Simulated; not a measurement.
# Ca2GaO3, a composed functional: a self-consistent calculation at fixed positions

Program: an electronic-structure code (development build), plane waves with its own PAW datasets. The cell is a known structure type with other elements put in, then strained and with its atoms displaced. It was generated, and needn't be a real material.

## Input

Lengths are in Å, energies in eV and positions fractional. Keys for the starting density, mixing and convergence are left out.

```yaml
crystal:
  lattice:
    - [0.051643, -0.010451, 3.390191]
    - [0.057412, -3.948312, 0.012118]
    - [6.341098, 1.886411, -1.604183]
  atoms:
    - { symbol: Ca, position: [0.674343, 0.178791, 0.281908] }
    - { symbol: Ca, position: [0.414271, 0.800199, 0.672124] }
    - { symbol: Ga, position: [0.9465, 0.481219, 0.003224] }
    - { symbol: O, position: [0.791662, 0.340528, 0.660919] }
    - { symbol: O, position: [0.144091, 0.68006, 0.348185] }
    - { symbol: O, position: [0.03929, 0.035037, 0.000117] }
kpoints:
  mp_grid: { grid: [5, 5, 3], shift: [0.0, 0.0, 0.0] }
magnetization:
  spin_polarized: false
scf:
  occupations: { method: fermi_dirac }
  lower_state_search: "off"
hamiltonian:
  pseudopotentials: { kind: paw }
  xc: { exchange: r2scan, correlation: pbe }
basis:
  ecutwfc: 500
```

## Result

- Free energy: -9145.0282 eV per cell, -1524.1714 eV per atom (its zero depends on the PAW datasets)
- Energy extrapolated to zero smearing: -9145.0115 eV per cell
- Valence electrons: 51
- k-points at the start of the run: 38
- Spin: not polarised

Electrons near each atom are the smooth valence density's integral over a sphere (radii in Å: Ca 1.40, Ga 1.40, O 0.95). The spheres may overlap, only waves up to 11 Å⁻¹ are summed, and the values aren't ionic charges.

| Atom | Electrons |
|---|---|
| Ca 1 | 8.48 |
| Ca 2 | 8.64 |
| Ga 3 | 12.39 |
| O 4 | 5.66 |
| O 5 | 5.67 |
| O 6 | 5.75 |

Long-wave Fourier components of the smooth valence density, as its integral over the cell times exp(-iG·r), in electrons:

| h k l | d, Å | Re | Im |
|---|---|---|---|
| 0 0 1 | 6.391 | 5.33 | -0.85 |
| 0 1 0 | 3.803 | -5.05 | -1.63 |
| 0 1 -1 | 3.741 | 0.18 | -3.08 |
| 1 0 0 | 3.301 | 9.75 | 5.13 |
| 1 0 -1 | 3.252 | 13.0 | 5.53 |
| 0 0 2 | 3.196 | 1.59 | -2.85 |
| 0 1 1 | 2.938 | -6.29 | -5.00 |
| 0 1 -2 | 2.855 | -4.76 | -0.32 |
| 1 0 1 | 2.692 | 13.1 | -1.08 |
| 1 0 -2 | 2.614 | 12.1 | -5.32 |
| 1 1 -1 | 2.578 | -20.9 | -3.58 |
| 1 -1 0 | 2.564 | -20.3 | -0.98 |
| 1 1 0 | 2.427 | 4.41 | -5.53 |
| 1 -1 1 | 2.383 | 0.17 | -0.56 |

This state isn't known to be the ground state.
